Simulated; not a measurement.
# Ir2Cr2, a composed functional: a self-consistent calculation at fixed positions

Program: an electronic-structure code (development build), plane waves with its own PAW datasets. The cell is a known structure type with other elements put in, at an estimated volume. It was generated, and needn't be a real material.

## Input

Lengths are in Å, energies in eV and positions fractional. Keys for the starting density, mixing and convergence are left out.

```yaml
crystal:
  lattice:
    - [1.75167613, 3.03399058, 0.0]
    - [-1.75167613, 3.03399058, 0.0]
    - [0.0, 0.0, 4.95574569]
  atoms:
    - { symbol: Ir, position: [0.0, 0.0, 0.0], spin: 1.0 }
    - { symbol: Ir, position: [0.0, 0.0, 0.5], spin: -1.0 }
    - { symbol: Cr, position: [0.3333, 0.3334, 0.25], spin: 3.0 }
    - { symbol: Cr, position: [0.6666, 0.6667, 0.75], spin: -3.0 }
kpoints:
  mp_grid: { grid: [6, 6, 4], shift: [0, 0, 0] }
magnetization:
  spin_polarized: true
scf:
  occupations: { method: fermi_dirac }
hamiltonian:
  pseudopotentials: { kind: paw }
  xc: { exchange: pbe, correlation: pbe, exx: { coeff: 0.324 } }
basis:
  ecutwfc: 420
```

## Result

- Free energy: -30616.8740 eV per cell, -7654.2185 eV per atom (its zero depends on the PAW datasets)
- Energy extrapolated to zero smearing: -30616.8697 eV per cell
- Valence electrons: 62
- k-points at the start of the run: 76
- Spin: collinear
- Total spin moment of the cell: about -5.5 μB

Electrons near each atom are the smooth valence density's integral over a sphere (radii in Å: Ir 1.40, Cr 1.40). The spheres may overlap, only waves up to 11 Å⁻¹ are summed, and the values aren't ionic charges. The spin moments are the program's own, from other spheres that don't overlap.

| Atom | Electrons | Spin moment, μB |
|---|---|---|
| Ir 1 | 16.86 | 0.40 |
| Ir 2 | 16.86 | 0.40 |
| Cr 3 | 14.31 | -2.89 |
| Cr 4 | 14.31 | -2.89 |

Long-wave Fourier components of the smooth valence density, as its integral over the cell times exp(-iG·r), in electrons:

| h k l | d, Å | Re | Im |
|---|---|---|---|
| 0 1 0 | 3.034 | 10.7 | 0.00 |
| 1 0 0 | 3.034 | 10.7 | 0.00 |
| 1 1 0 | 3.034 | 10.7 | 0.00 |
| 0 1 1 | 2.588 | -14.6 | 0.00 |
| 0 1 -1 | 2.588 | 14.6 | 0.00 |
| 1 0 1 | 2.588 | -14.6 | 0.00 |
| 1 0 -1 | 2.588 | 14.6 | 0.00 |
| 1 1 1 | 2.588 | 14.6 | 0.00 |
| 1 1 -1 | 2.588 | -14.6 | 0.00 |
| 0 0 2 | 2.478 | -0.22 | 0.00 |
| 0 1 2 | 1.919 | 16.8 | 0.00 |
| 0 1 -2 | 1.919 | 16.8 | 0.00 |
| 1 0 2 | 1.919 | 16.8 | 0.00 |
| 1 0 -2 | 1.919 | 16.8 | 0.00 |

This state isn't known to be the ground state.
